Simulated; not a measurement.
# CuI4N, HSE06: a self-consistent calculation at fixed positions

Program: an electronic-structure code (development build), plane waves with its own PAW datasets. The cell is a known structure type with other elements put in, then strained and with its atoms displaced. It was generated, and needn't be a real material.

## Input

Lengths are in Å, energies in eV and positions fractional. Keys for the starting density, mixing and convergence are left out.

```yaml
crystal:
  lattice:
    - [9.159657, -0.16422, 0.108067]
    - [-0.145092, 9.201839, -0.167424]
    - [0.039767, -0.088952, 4.442979]
  atoms:
    - { symbol: Cu, position: [0.996024, 0.998375, 0.012269], spin: 1.0 }
    - { symbol: I, position: [0.071497, 0.269492, 0.070514], spin: 0.0 }
    - { symbol: I, position: [0.74521, 0.070627, 0.057323], spin: 0.0 }
    - { symbol: I, position: [0.268163, 0.938756, 0.054408], spin: 0.0 }
    - { symbol: "N", position: [0.01679, 0.009847, 0.606273], spin: 0.0 }
    - { symbol: I, position: [0.936274, 0.74011, 0.045959], spin: 0.0 }
kpoints:
  mp_grid: { grid: [2, 2, 4], shift: [0, 0, 0] }
magnetization:
  spin_polarized: true
scf:
  occupations: { method: cold, width: 0.0617 }
hamiltonian:
  pseudopotentials: { kind: paw }
  xc: hse06
basis:
  ecutwfc: 420
```

## Result

- Free energy: -37072.0327 eV per cell, -6178.6721 eV per atom (its zero depends on the PAW datasets)
- Energy extrapolated to zero smearing: -37072.0327 eV per cell
- Valence electrons: 92
- k-points at the start of the run: 12
- Spin: collinear
- Total spin moment of the cell: about 4.0 μB

Electrons near each atom are the smooth valence density's integral over a sphere (radii in Å: Cu 1.40, I 1.40, N 1.02). The spheres may overlap, only waves up to 11 Å⁻¹ are summed, and the values aren't ionic charges. The spin moments are the program's own, from other spheres that don't overlap.

| Atom | Electrons | Spin moment, μB |
|---|---|---|
| Cu 1 | 19.18 | 0.24 |
| I 2 | 15.00 | 0.24 |
| I 3 | 15.04 | 0.17 |
| I 4 | 15.00 | 0.19 |
| N 5 | 4.35 | 1.68 |
| I 6 | 15.04 | 0.14 |

Long-wave Fourier components of the smooth valence density, as its integral over the cell times exp(-iG·r), in electrons:

| h k l | d, Å | Re | Im |
|---|---|---|---|
| 0 1 0 | 9.193 | 49.3 | -0.86 |
| 1 0 0 | 9.155 | 49.7 | -0.66 |
| 1 -1 0 | 6.597 | 18.1 | 0.28 |
| 1 1 0 | 6.382 | 17.4 | -0.05 |
| 0 2 0 | 4.596 | 12.4 | 0.34 |
| 2 0 0 | 4.577 | 11.8 | 1.33 |
| 0 0 1 | 4.440 | 61.7 | -16.9 |
| 1 -2 0 | 4.163 | -24.2 | -1.08 |
| 2 -1 0 | 4.153 | 15.9 | 0.93 |
| 0 1 -1 | 4.058 | 34.1 | 6.30 |
| 1 2 0 | 4.054 | 16.4 | -0.14 |
| 2 1 0 | 4.044 | -24.1 | 4.23 |
| 1 0 1 | 4.026 | 31.9 | -5.76 |
| 1 0 -1 | 3.964 | 32.5 | 6.70 |

This state isn't known to be the ground state.
